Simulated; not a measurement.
# Mo2I6V2, a composed functional: a self-consistent calculation at fixed positions

Program: an electronic-structure code (development build), plane waves with its own PAW datasets. The cell is a slab in vacuum. It was generated, and needn't be a real material.

## Input

Lengths are in Å, energies in eV and positions fractional. Keys for the starting density, mixing and convergence are left out.

```yaml
crystal:
  lattice:
    - [7.814236, 0.0, 0.0]
    - [3.898259, -9.305223, 0.0]
    - [0.0, 0.0, 20.45581403]
  atoms:
    - { symbol: Mo, position: [0.264342, 0.431458, 0.41552979] }
    - { symbol: Mo, position: [0.587018, 0.824631, 0.48114982] }
    - { symbol: I, position: [0.034115, 0.582186, 0.57967847] }
    - { symbol: I, position: [0.153356, 0.17501, 0.54570503] }
    - { symbol: I, position: [0.124561, 0.852196, 0.4656326] }
    - { symbol: I, position: [0.630214, 0.182487, 0.54577876] }
    - { symbol: I, position: [0.399317, 0.58752, 0.58447022] }
    - { symbol: I, position: [0.766969, 0.36723, 0.42815258] }
    - { symbol: V, position: [0.919958, 0.12811, 0.44692174] }
    - { symbol: V, position: [0.822175, 0.35177, 0.56500317] }
kpoints:
  mp_grid: { grid: [3, 2, 1], shift: [0.5, 0.0, 0.0] }
magnetization:
  spin_polarized: false
scf:
  occupations: { method: fermi_dirac, width: 0.0626 }
  lower_state_search: "off"
hamiltonian:
  pseudopotentials: { kind: paw }
  xc: { exchange: r2scan, correlation: pbe }
efield:
  axis: 3
  dipole_correction: true
basis:
  ecutwfc: 500
```

## Result

- Free energy: -60912.5053 eV per cell, -6091.2505 eV per atom (its zero depends on the PAW datasets)
- Energy extrapolated to zero smearing: -60912.3745 eV per cell
- Valence electrons: 156
- k-points at the start of the run: 4
- Spin: not polarised

Electrons near each atom are the smooth valence density's integral over a sphere (radii in Å: Mo 1.40, I 1.40, V 1.40). The spheres may overlap, only waves up to 11 Å⁻¹ are summed, and the values aren't ionic charges.

| Atom | Electrons |
|---|---|
| Mo 1 | 12.14 |
| Mo 2 | 12.10 |
| I 3 | 15.05 |
| I 4 | 15.15 |
| I 5 | 15.09 |
| I 6 | 15.11 |
| I 7 | 15.07 |
| I 8 | 15.27 |
| V 9 | 12.14 |
| V 10 | 11.77 |

Long-wave Fourier components of the smooth valence density, as its integral over the cell times exp(-iG·r), in electrons:

| h k l | d, Å | Re | Im |
|---|---|---|---|
| 0 0 1 | 20.456 | -142 | 7.58 |
| 0 0 2 | 10.228 | 106 | -12.8 |
| 0 1 0 | 9.305 | -19.7 | -23.8 |
| 0 1 1 | 8.470 | 11.2 | 14.4 |
| 0 1 -1 | 8.470 | 16.6 | 29.2 |
| 1 0 0 | 7.207 | 17.2 | 0.96 |
| 1 1 0 | 7.202 | 30.0 | -5.85 |
| 0 1 2 | 6.883 | 3.50 | -3.22 |
| 0 1 -2 | 6.883 | -1.52 | -28.8 |
| 0 0 3 | 6.819 | -57.3 | 14.2 |
| 1 0 1 | 6.798 | -12.8 | -4.03 |
| 1 0 -1 | 6.798 | -18.9 | 0.29 |
| 1 1 1 | 6.794 | -29.5 | 2.62 |
| 1 1 -1 | 6.794 | -25.0 | 10.7 |

This state isn't known to be the ground state.
